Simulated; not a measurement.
# IrY, r2SCAN: a self-consistent calculation at fixed positions

Program: an electronic-structure code (development build), plane waves with its own PAW datasets. The cell matches entry 1523282 of the Crystallography Open Database, at 0.987 times its volume per atom.

## Input

Lengths are in Å, energies in eV and positions fractional. Keys for the starting density, mixing and convergence are left out.

```yaml
crystal:
  lattice:
    - [3.38531183, 0.0, 0.0]
    - [0.0, 3.38531183, 0.0]
    - [0.0, 0.0, 3.38531183]
  atoms:
    - { symbol: Ir, position: [0.0, 0.0, 0.0] }
    - { symbol: "Y", position: [0.5, 0.5, 0.5] }
kpoints:
  mp_grid: { grid: [5, 5, 5], shift: [0.0, 0.0, 0.0] }
magnetization:
  spin_polarized: false
scf:
  occupations: { method: methfessel_paxton, width: 0.2413 }
  lower_state_search: "off"
hamiltonian:
  pseudopotentials: { kind: paw }
  xc: r2scan
basis:
  ecutwfc: 500
```

## Result

- Free energy: -15810.3723 eV per cell, -7905.1862 eV per atom (its zero depends on the PAW datasets)
- Energy extrapolated to zero smearing: -15810.3724 eV per cell
- Valence electrons: 28
- k-points at the start of the run: 10
- Spin: not polarised

Electrons near each atom are the smooth valence density's integral over a sphere (radii in Å: Ir 1.40, Y 1.40). The spheres may overlap, only waves up to 11 Å⁻¹ are summed, and the values aren't ionic charges.

| Atom | Electrons |
|---|---|
| Ir 1 | 16.03 |
| Y 2 | 9.06 |

Long-wave Fourier components of the smooth valence density, as its integral over the cell times exp(-iG·r), in electrons:

| h k l | d, Å | Re | Im |
|---|---|---|---|
| 0 0 1 | 3.385 | 5.19 | 0.00 |
| 0 1 0 | 3.385 | 5.19 | 0.00 |
| 1 0 0 | 3.385 | 5.19 | 0.00 |
| 0 1 1 | 2.394 | 11.5 | 0.00 |
| 0 1 -1 | 2.394 | 11.5 | 0.00 |
| 1 0 1 | 2.394 | 11.5 | 0.00 |
| 1 0 -1 | 2.394 | 11.5 | 0.00 |
| 1 1 0 | 2.394 | 11.5 | 0.00 |
| 1 -1 0 | 2.394 | 11.5 | 0.00 |
| 1 1 1 | 1.954 | 2.63 | 0.00 |
| 1 1 -1 | 1.954 | 2.63 | 0.00 |
| 1 -1 1 | 1.954 | 2.63 | 0.00 |
| 1 -1 -1 | 1.954 | 2.63 | 0.00 |
| 0 0 2 | 1.693 | 5.81 | 0.00 |

This state isn't known to be the ground state.
